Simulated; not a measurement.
# HfF6Rb2, HSE06: a self-consistent calculation at fixed positions

Program: an electronic-structure code (development build), plane waves with its own PAW datasets. The cell is strained, with displaced atoms. It was generated, and needn't be a real material.

## Input

Lengths are in Å, energies in eV and positions fractional. Keys for the starting density, mixing and convergence are left out.

```yaml
crystal:
  lattice:
    - [6.346096, 0.078341, -0.059463]
    - [-3.105203, 5.220913, -0.050643]
    - [-0.046677, -0.072852, 4.887957]
  atoms:
    - { symbol: Hf, position: [0.989222, 0.008212, 0.974279] }
    - { symbol: F, position: [0.166636, 0.845105, 0.196854] }
    - { symbol: F, position: [0.17089, 0.346487, 0.196593] }
    - { symbol: F, position: [0.675727, 0.8488, 0.223033] }
    - { symbol: F, position: [0.834323, 0.193295, 0.797669] }
    - { symbol: F, position: [0.363034, 0.194295, 0.804859] }
    - { symbol: F, position: [0.846336, 0.713489, 0.796905] }
    - { symbol: Rb, position: [0.353272, 0.653528, 0.706227] }
    - { symbol: Rb, position: [0.661705, 0.356683, 0.288262] }
kpoints:
  mp_grid: { grid: [2, 2, 2], shift: [0, 0, 0] }
magnetization:
  spin_polarized: false
scf:
  occupations: { method: gaussian, width: 0.156 }
hamiltonian:
  pseudopotentials: { kind: paw }
  xc: hse06
basis:
  ecutwfc: 420
```

## Result

The hybrid ran on the mesh above. Its free energy and density were then corrected to a 4×4×4 mesh, by adding the change that a PBE run showed between the two meshes.

- Free energy: -27123.1579 eV per cell, -3013.6842 eV per atom (its zero depends on the PAW datasets)
- Valence electrons: 86
- k-points at the start of the run: 8
- Spin: not polarised

Electrons near each atom are the smooth valence density's integral over a sphere (radii in Å: Hf 1.40, F 0.96, Rb 1.40). The spheres may overlap, only waves up to 11 Å⁻¹ are summed, and the values aren't ionic charges.

| Atom | Electrons |
|---|---|
| Hf 1 | 24.56 |
| F 2 | 6.73 |
| F 3 | 6.76 |
| F 4 | 6.73 |
| F 5 | 6.76 |
| F 6 | 6.72 |
| F 7 | 6.92 |
| Rb 8 | 7.45 |
| Rb 9 | 7.45 |

Long-wave Fourier components of the smooth valence density, as its integral over the cell times exp(-iG·r), in electrons:

| h k l | d, Å | Re | Im |
|---|---|---|---|
| 1 0 0 | 5.492 | 20.6 | 2.22 |
| 1 -1 0 | 5.373 | 24.1 | 2.95 |
| 0 1 0 | 5.257 | 20.8 | -1.52 |
| 0 0 1 | 4.886 | 29.4 | 3.09 |
| 1 0 -1 | 3.709 | 24.6 | -2.04 |
| 0 1 -1 | 3.633 | 19.7 | -4.83 |
| 1 -1 -1 | 3.615 | 20.9 | -2.04 |
| 1 -1 1 | 3.614 | 21.3 | 4.61 |
| 1 0 1 | 3.595 | 20.2 | 2.40 |
| 0 1 1 | 3.527 | 23.9 | 0.37 |
| 2 -1 0 | 3.172 | 14.8 | 3.63 |
| 1 1 0 | 3.100 | 15.7 | 3.77 |
| 1 -2 0 | 3.036 | 15.0 | -1.36 |
| 2 0 0 | 2.746 | -0.42 | 4.00 |

This state isn't known to be the ground state.
